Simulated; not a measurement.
# Rh2Pr2, r2SCAN: a self-consistent calculation at fixed positions

Program: an electronic-structure code (development build), plane waves with its own PAW datasets. The cell is a known structure type with other elements put in, then strained and with its atoms displaced. It was generated, and needn't be a real material.

## Input

Lengths are in Å, energies in eV and positions fractional. Keys for the starting density, mixing and convergence are left out.

```yaml
crystal:
  lattice:
    - [5.636809, -0.001407, 0.020651]
    - [-0.001244, 4.971322, -0.015838]
    - [-0.463199, -0.010951, 3.493229]
  atoms:
    - { symbol: Rh, position: [0.677225, 0.254772, 0.017099], spin: 1.0 }
    - { symbol: Rh, position: [0.318995, 0.751968, 0.956019], spin: 1.0 }
    - { symbol: Pr, position: [0.213052, 0.240597, 0.417775], spin: 2.0 }
    - { symbol: Pr, position: [0.778629, 0.745363, 0.596523], spin: 2.0 }
kpoints:
  mp_grid: { grid: [3, 4, 5], shift: [0.0, 0.5, 0.0] }
magnetization:
  spin_polarized: true
scf:
  occupations: { method: fermi_dirac }
hamiltonian:
  pseudopotentials: { kind: paw }
  xc: r2scan
basis:
  ecutwfc: 500
```

## Result

- Free energy: -26730.2567 eV per cell, -6682.5642 eV per atom (its zero depends on the PAW datasets)
- Energy extrapolated to zero smearing: -26730.2051 eV per cell
- Valence electrons: 60
- k-points at the start of the run: 30
- Spin: collinear
- Total spin moment of the cell: about 4.0 μB

Electrons near each atom are the smooth valence density's integral over a sphere (radii in Å: Rh 1.40, Pr 1.40). The spheres may overlap, only waves up to 11 Å⁻¹ are summed, and the values aren't ionic charges. The spin moments are the program's own, from other spheres that don't overlap.

| Atom | Electrons | Spin moment, μB |
|---|---|---|
| Rh 1 | 16.15 | -0.27 |
| Rh 2 | 16.15 | -0.27 |
| Pr 3 | 10.43 | 2.12 |
| Pr 4 | 10.44 | 2.10 |

Long-wave Fourier components of the smooth valence density, as its integral over the cell times exp(-iG·r), in electrons:

| h k l | d, Å | Re | Im |
|---|---|---|---|
| 1 0 0 | 5.591 | -8.77 | -0.05 |
| 0 1 0 | 4.971 | 0.02 | 0.02 |
| 1 -1 0 | 3.717 | -8.38 | -1.01 |
| 1 1 0 | 3.712 | 8.70 | -1.22 |
| 0 0 1 | 3.495 | 12.1 | 2.54 |
| 1 0 -1 | 3.150 | -9.03 | 1.26 |
| 0 1 -1 | 2.868 | 9.21 | 0.08 |
| 0 1 1 | 2.850 | -9.79 | -0.25 |
| 1 0 1 | 2.807 | -12.0 | -0.35 |
| 2 0 0 | 2.795 | -22.0 | -0.79 |
| 1 1 -1 | 2.667 | 24.2 | -0.46 |
| 1 -1 -1 | 2.655 | -23.9 | 0.55 |
| 0 2 0 | 2.486 | -26.0 | 0.04 |
| 1 -1 1 | 2.450 | -22.6 | -1.62 |

This state isn't known to be the ground state. An open f shell has many self-consistent states, and a run often ends in a higher one.
